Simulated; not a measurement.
# W2BiCuO8, r2SCAN: a self-consistent calculation at fixed positions

Program: an electronic-structure code (development build), plane waves with its own PAW datasets. The cell matches entry 2002544 of the Crystallography Open Database, at 1.030 times its volume per atom.

## Input

Lengths are in Å, energies in eV and positions fractional. Keys for the starting density, mixing and convergence are left out.

```yaml
crystal:
  lattice:
    - [6.134987, 0.0, 0.0]
    - [-2.12959, 5.763201, 0.0]
    - [-0.164111, -2.119116, 4.587837]
  atoms:
    - { symbol: W, position: [0.0449, 0.6198, 0.3987] }
    - { symbol: W, position: [0.3816, 0.5812, 0.8943] }
    - { symbol: Bi, position: [0.7119, 0.0995, 0.6489] }
    - { symbol: Cu, position: [0.2125, 0.1007, 0.1463] }
    - { symbol: O, position: [0.167, 0.794, 0.186] }
    - { symbol: O, position: [0.943, 0.847, 0.621] }
    - { symbol: O, position: [0.796, 0.367, 0.119] }
    - { symbol: O, position: [0.204, 0.392, 0.102] }
    - { symbol: O, position: [0.497, 0.365, 0.647] }
    - { symbol: O, position: [0.66, 0.815, 0.096] }
    - { symbol: O, position: [0.047, 0.411, 0.617] }
    - { symbol: O, position: [0.371, 0.792, 0.685] }
kpoints:
  mp_grid: { grid: [3, 4, 4], shift: [0.5, 0.5, 0.5] }
magnetization:
  spin_polarized: false
scf:
  occupations: { method: fermi_dirac }
  lower_state_search: "off"
hamiltonian:
  pseudopotentials: { kind: paw }
  xc: r2scan
basis:
  ecutwfc: 500
```

## Result

- Free energy: -44386.6142 eV per cell, -3698.8845 eV per atom (its zero depends on the PAW datasets)
- Energy extrapolated to zero smearing: -44386.6136 eV per cell
- Valence electrons: 110
- k-points at the start of the run: 24
- Spin: not polarised

Electrons near each atom are the smooth valence density's integral over a sphere (radii in Å: W 1.40, Bi 1.40, Cu 1.40, O 0.95). The spheres may overlap, only waves up to 11 Å⁻¹ are summed, and the values aren't ionic charges.

| Atom | Electrons |
|---|---|
| W 1 | 13.80 |
| W 2 | 13.44 |
| Bi 3 | 12.48 |
| Cu 4 | 18.61 |
| O 5 | 5.86 |
| O 6 | 5.81 |
| O 7 | 5.78 |
| O 8 | 5.81 |
| O 9 | 5.74 |
| O 10 | 5.77 |
| O 11 | 5.79 |
| O 12 | 5.79 |

Long-wave Fourier components of the smooth valence density, as the integral over the cell of the density times exp(-iG·r), in electrons:

| h k l | d, Å | Re | Im |
|---|---|---|---|
| 1 0 0 | 5.650 | 7.87 | -19.8 |
| 0 1 0 | 5.232 | -2.07 | 1.26 |
| 1 -1 0 | 4.905 | -5.28 | 4.27 |
| 0 0 1 | 4.588 | 5.10 | -2.77 |
| 0 1 -1 | 4.513 | 2.72 | 0.71 |
| 1 0 -1 | 3.948 | 5.51 | 2.47 |
| 1 -1 1 | 3.812 | -1.71 | -1.69 |
| 1 1 -1 | 3.296 | 16.6 | -36.8 |
| 1 0 1 | 3.270 | -23.1 | -29.0 |
| 1 1 0 | 3.259 | 1.43 | 4.20 |
| 2 -1 0 | 3.025 | -14.2 | -24.0 |
| 1 -1 -1 | 3.024 | 32.9 | 9.31 |
| 1 -2 1 | 2.921 | 17.5 | -28.0 |
| 0 1 1 | 2.899 | -0.54 | -8.94 |

This state isn't known to be the ground state.
